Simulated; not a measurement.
# N2Nd2, revPBE +U with spin-orbit coupling: a self-consistent calculation at fixed positions

Program: an electronic-structure code (development build), plane waves with its own PAW datasets. The cell is strained, with displaced atoms. It was generated, and needn't be a real material.

## Input

Lengths are in Å, energies in eV and positions fractional. Keys for the starting density, mixing and convergence are left out.

```yaml
crystal:
  lattice:
    - [-2.538894, 0.047728, 2.489522]
    - [2.509004, 0.030827, 2.459632]
    - [-0.016901, 5.097531, 0.078554]
  atoms:
    - { symbol: "N", position: [0.016505, 0.976917, 0.996028] }
    - { symbol: "N", position: [0.49562, 0.512133, 0.515592] }
    - { symbol: Nd, position: [0.066459, 0.96892, 0.468948], spin: 3, spin_axis: [-0.00332, 0.99988, 0.01541] }
    - { symbol: Nd, position: [0.478684, 0.527357, 0.030677], spin: 3, spin_axis: [-0.00332, 0.99988, 0.01541] }
kpoints:
  mp_grid: { grid: [5, 5, 4], shift: [0.5, 0.5, 0.5] }
magnetization:
  noncollinear: true
  spin_orbit: true
scf:
  occupations: { method: cold, width: 0.1921 }
hamiltonian:
  pseudopotentials: { kind: paw_fr }
  xc: revpbe
  hubbard:
    projectors: all-electron-ortho-atomic
    sites: [{ species: Nd, l: f, u_eff: 6.83 }]
basis:
  ecutwfc: 420
```

## Result

- Free energy: -15463.7141 eV per cell, -3865.9285 eV per atom (its zero depends on the PAW datasets)
- Energy extrapolated to zero smearing: -15463.7141 eV per cell
- Valence electrons: 38
- k-points at the start of the run: 100
- Spin: spinor wavefunctions
- Total spin moment of the cell: about (3.1, 4.8, -0.5) μB

Electrons near each atom are the smooth valence density's integral over a sphere (radii in Å: N 1.02, Nd 1.40). The spheres may overlap, only waves up to 11 Å⁻¹ are summed, and the values aren't ionic charges. The spin moments are the program's own, under a smooth weight round each atom that overlaps its neighbours', so an atom can show some of a neighbour's spin and they needn't add up to the total.

| Atom | Electrons | Spin moment (x, y, z), μB |
|---|---|---|
| N 1 | 4.85 | -0.01, -0.01, 0.00 |
| N 2 | 4.85 | -0.01, -0.01, 0.00 |
| Nd 3 | 11.71 | 1.46, 2.25, -0.26 |
| Nd 4 | 11.68 | 1.47, 2.25, -0.23 |

Eigenvalues of the Hubbard occupation matrices (spin and orbital together):

- Nd 3 4f: 0.00 0.00 0.00 0.01 0.01 0.01 0.01 0.01 0.01 0.01 0.02 0.99 0.99 1.00
- Nd 4 4f: 0.00 0.00 0.00 0.01 0.01 0.01 0.01 0.01 0.01 0.02 0.02 0.99 1.00 1.00

Long-wave Fourier components of the smooth valence density, as its integral over the cell times exp(-iG·r), in electrons:

| h k l | d, Å | Re | Im |
|---|---|---|---|
| 0 0 1 | 5.096 | 0.02 | -3.42 |
| 1 0 0 | 3.554 | -0.62 | -4.80 |
| 0 1 0 | 3.512 | -0.06 | 3.75 |
| 1 0 1 | 2.953 | -5.72 | 1.27 |
| 0 1 1 | 2.916 | -4.95 | -0.16 |
| 1 0 -1 | 2.879 | -4.20 | 1.59 |
| 0 1 -1 | 2.868 | -5.61 | 0.35 |
| 0 0 2 | 2.548 | 15.6 | -0.42 |
| 1 -1 0 | 2.524 | 14.9 | -1.81 |
| 1 1 0 | 2.474 | 15.6 | -1.28 |
| 1 -1 1 | 2.267 | 0.26 | 1.44 |
| 1 -1 -1 | 2.256 | 0.73 | 3.76 |
| 1 1 1 | 2.253 | -0.09 | -0.34 |
| 1 1 -1 | 2.198 | 0.29 | 2.17 |

This state isn't known to be the ground state. An open f shell has many self-consistent states, and a run often ends in a higher one.
